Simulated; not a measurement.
# Cm2As2, PBE: a self-consistent calculation at fixed positions

Program: an electronic-structure code (development build), plane waves with its own PAW datasets. The cell is disordered. It was generated, and needn't be a real material.

## Input

Lengths are in Å, energies in eV and positions fractional. Keys for the starting density, mixing and convergence are left out.

```yaml
crystal:
  lattice:
    - [4.67305, -0.071971, -0.045968]
    - [0.037511, 4.904684, 0.941295]
    - [0.04452, 0.255756, 4.976493]
  atoms:
    - { symbol: Cm, position: [0.808393, 0.499643, 0.825479] }
    - { symbol: Cm, position: [0.313231, 0.005494, 0.689511] }
    - { symbol: As, position: [0.923927, 0.93356, 0.207232] }
    - { symbol: As, position: [0.314745, 0.527736, 0.220125] }
kpoints:
  mp_grid: { grid: [4, 4, 4], shift: [0.5, 0.0, 0.0] }
magnetization:
  spin_polarized: false
scf:
  occupations: { method: fermi_dirac }
  lower_state_search: "off"
hamiltonian:
  pseudopotentials: { kind: paw }
  xc: pbe
basis:
  ecutwfc: 420
```

## Result

- Free energy: -42094.2110 eV per cell, -10523.5527 eV per atom (its zero depends on the PAW datasets)
- Energy extrapolated to zero smearing: -42093.5986 eV per cell
- Valence electrons: 66
- k-points at the start of the run: 32
- Spin: not polarised

Electrons near each atom are the smooth valence density's integral over a sphere (radii in Å: Cm 1.40, As 1.40). The spheres may overlap, only waves up to 11 Å⁻¹ are summed, and the values aren't ionic charges.

| Atom | Electrons |
|---|---|
| Cm 1 | 15.48 |
| Cm 2 | 15.48 |
| As 3 | 13.90 |
| As 4 | 13.90 |

Long-wave Fourier components of the smooth valence density, as its integral over the cell times exp(-iG·r), in electrons:

| h k l | d, Å | Re | Im |
|---|---|---|---|
| 0 1 0 | 4.850 | -0.91 | 6.83 |
| 0 0 1 | 4.839 | 6.95 | 0.24 |
| 1 0 0 | 4.674 | 5.80 | -5.60 |
| 0 1 1 | 3.926 | -2.43 | 3.27 |
| 1 -1 0 | 3.381 | 5.68 | -8.87 |
| 1 0 1 | 3.363 | 0.40 | 2.27 |
| 1 0 -1 | 3.361 | 9.65 | 13.1 |
| 1 1 0 | 3.350 | 4.38 | -2.31 |
| 0 1 -1 | 3.078 | -13.5 | 0.32 |
| 1 -1 -1 | 3.017 | -23.9 | 19.6 |
| 1 1 1 | 2.996 | 34.5 | -15.5 |
| 1 -1 1 | 2.578 | 25.4 | -14.8 |
| 1 1 -1 | 2.563 | -25.2 | 18.3 |
| 0 2 0 | 2.425 | 28.8 | 2.92 |

This state isn't known to be the ground state.
